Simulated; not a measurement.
# F6PtMn, r2SCAN: a self-consistent calculation at fixed positions

Program: an electronic-structure code (development build), plane waves with its own PAW datasets. The cell is strained, with displaced atoms. It was generated, and needn't be a real material.

## Input

Lengths are in Å, energies in eV and positions fractional. Keys for the starting density, mixing and convergence are left out.

```yaml
crystal:
  lattice:
    - [4.99599, -0.136206, 0.017243]
    - [-2.615953, 4.666349, 0.012674]
    - [0.094707, -3.042579, 4.646454]
  atoms:
    - { symbol: F, position: [0.241714, 0.8684, 0.746654] }
    - { symbol: F, position: [0.872086, 0.116037, 0.774928] }
    - { symbol: F, position: [0.645568, 0.521964, 0.739787] }
    - { symbol: F, position: [0.751951, 0.099022, 0.247142] }
    - { symbol: F, position: [0.154609, 0.925601, 0.265789] }
    - { symbol: F, position: [0.341555, 0.480628, 0.238766] }
    - { symbol: Pt, position: [0.981141, 0.004627, 0.007616] }
    - { symbol: Mn, position: [0.500664, 0.992838, 0.490013] }
kpoints:
  mp_grid: { grid: [5, 5, 4], shift: [0.5, 0.0, 0.0] }
magnetization:
  spin_polarized: false
scf:
  occupations: { method: fermi_dirac }
  lower_state_search: "off"
hamiltonian:
  pseudopotentials: { kind: paw }
  xc: r2scan
basis:
  ecutwfc: 500
```

## Result

- Free energy: -21294.1733 eV per cell, -2661.7717 eV per atom (its zero depends on the PAW datasets)
- Energy extrapolated to zero smearing: -21294.0542 eV per cell
- Valence electrons: 75
- k-points at the start of the run: 51
- Spin: not polarised

Electrons near each atom are the smooth valence density's integral over a sphere (radii in Å: F 0.96, Pt 1.40, Mn 1.40). The spheres may overlap, only waves up to 11 Å⁻¹ are summed, and the values aren't ionic charges.

| Atom | Electrons |
|---|---|
| F 1 | 6.72 |
| F 2 | 6.79 |
| F 3 | 6.75 |
| F 4 | 6.90 |
| F 5 | 6.75 |
| F 6 | 6.77 |
| Pt 7 | 17.88 |
| Mn 8 | 14.60 |

Long-wave Fourier components of the smooth valence density, as its integral over the cell times exp(-iG·r), in electrons:

| h k l | d, Å | Re | Im |
|---|---|---|---|
| 0 0 1 | 4.660 | 1.97 | -1.44 |
| 0 1 -1 | 4.351 | 4.50 | 1.05 |
| 1 -1 0 | 4.269 | 2.84 | 3.60 |
| 1 0 0 | 4.115 | 2.20 | 0.59 |
| 0 1 0 | 3.856 | 31.0 | -0.08 |
| 1 -1 1 | 3.779 | 30.0 | 2.80 |
| 1 0 -1 | 3.639 | 30.5 | 1.43 |
| 0 1 -2 | 2.768 | 13.1 | -3.23 |
| 1 -1 -1 | 2.755 | 14.0 | 3.57 |
| 1 0 1 | 2.724 | 13.6 | 2.40 |
| 1 -2 1 | 2.674 | 5.05 | -0.61 |
| 1 1 -1 | 2.550 | 5.41 | 0.36 |
| 2 -1 0 | 2.495 | 4.98 | 2.74 |
| 0 1 1 | 2.399 | -2.54 | -3.89 |

This state isn't known to be the ground state.
